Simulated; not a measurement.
# TmRu3, r2SCAN +U with spin-orbit coupling: a self-consistent calculation at fixed positions

Program: an electronic-structure code (development build), plane waves with its own PAW datasets. The cell is a known structure type with other elements put in, then strained and with its atoms displaced. It was generated, and needn't be a real material.

## Input

Lengths are in Å, energies in eV and positions fractional. Keys for the starting density, mixing and convergence are left out.

```yaml
crystal:
  lattice:
    - [4.048607, -0.001941, 0.022827]
    - [-0.001941, 4.02408, 0.015952]
    - [0.022827, 0.015952, 4.03228]
  atoms:
    - { symbol: Tm, position: [0.984222, 0.040563, 0.988972] }
    - { symbol: Ru, position: [0.975282, 0.494584, 0.469893] }
    - { symbol: Ru, position: [0.4717, 0.033112, 0.533163] }
    - { symbol: Ru, position: [0.446159, 0.537467, 0.989492] }
kpoints:
  mp_grid: { grid: [5, 5, 5], shift: [0.5, 0.0, 0.5] }
magnetization:
  noncollinear: true
  spin_orbit: true
scf:
  occupations: { method: fermi_dirac }
hamiltonian:
  pseudopotentials: { kind: paw_fr }
  xc: r2scan
  hubbard:
    projectors: all-electron-ortho-atomic
    sites: [{ species: Ru, l: d, u_eff: 6.35 }]
basis:
  ecutwfc: 500
```

## Result

- Free energy: -30534.6301 eV per cell, -7633.6575 eV per atom (its zero depends on the PAW datasets)
- Energy extrapolated to zero smearing: -30534.4326 eV per cell
- Valence electrons: 71
- k-points at the start of the run: 63
- Spin: spinor wavefunctions, with every site's spin moment under 0.01 μB

Electrons near each atom are the smooth valence density's integral over a sphere (radii in Å: Tm 1.40, Ru 1.40). The spheres may overlap, only waves up to 11 Å⁻¹ are summed, and the values aren't ionic charges.

| Atom | Electrons |
|---|---|
| Tm 1 | 21.15 |
| Ru 2 | 15.26 |
| Ru 3 | 15.26 |
| Ru 4 | 15.25 |

Eigenvalues of the Hubbard occupation matrices (spin and orbital together):

- Ru 2 4d: 0.12 0.12 0.84 0.84 0.89 0.89 0.92 0.92 0.93 0.93
- Ru 3 4d: 0.12 0.12 0.85 0.85 0.88 0.88 0.91 0.91 0.93 0.93
- Ru 4 4d: 0.12 0.12 0.85 0.85 0.88 0.88 0.91 0.91 0.94 0.94

Long-wave Fourier components of the smooth valence density, as its integral over the cell times exp(-iG·r), in electrons:

| h k l | d, Å | Re | Im |
|---|---|---|---|
| 1 0 0 | 4.048 | 6.82 | -2.48 |
| 0 0 1 | 4.032 | 6.58 | 2.29 |
| 0 1 0 | 4.024 | 5.66 | -4.69 |
| 1 0 1 | 2.873 | 7.01 | -4.59 |
| 0 1 1 | 2.860 | 6.36 | 4.61 |
| 1 -1 0 | 2.856 | 4.23 | 5.72 |
| 1 1 0 | 2.853 | 5.86 | -2.89 |
| 1 0 -1 | 2.841 | 5.57 | 1.76 |
| 0 1 -1 | 2.837 | 5.44 | -3.53 |
| 1 1 1 | 2.344 | 34.7 | 1.11 |
| 1 -1 1 | 2.333 | 32.3 | 13.4 |
| 1 -1 -1 | 2.328 | 32.5 | 10.9 |
| 1 1 -1 | 2.314 | 34.5 | -1.38 |
| 2 0 0 | 2.024 | 27.3 | 9.88 |

A later search on this cell and these settings reached a lower state, so the state above isn't the ground state. An open f shell has many self-consistent states, and a run often ends in a higher one.
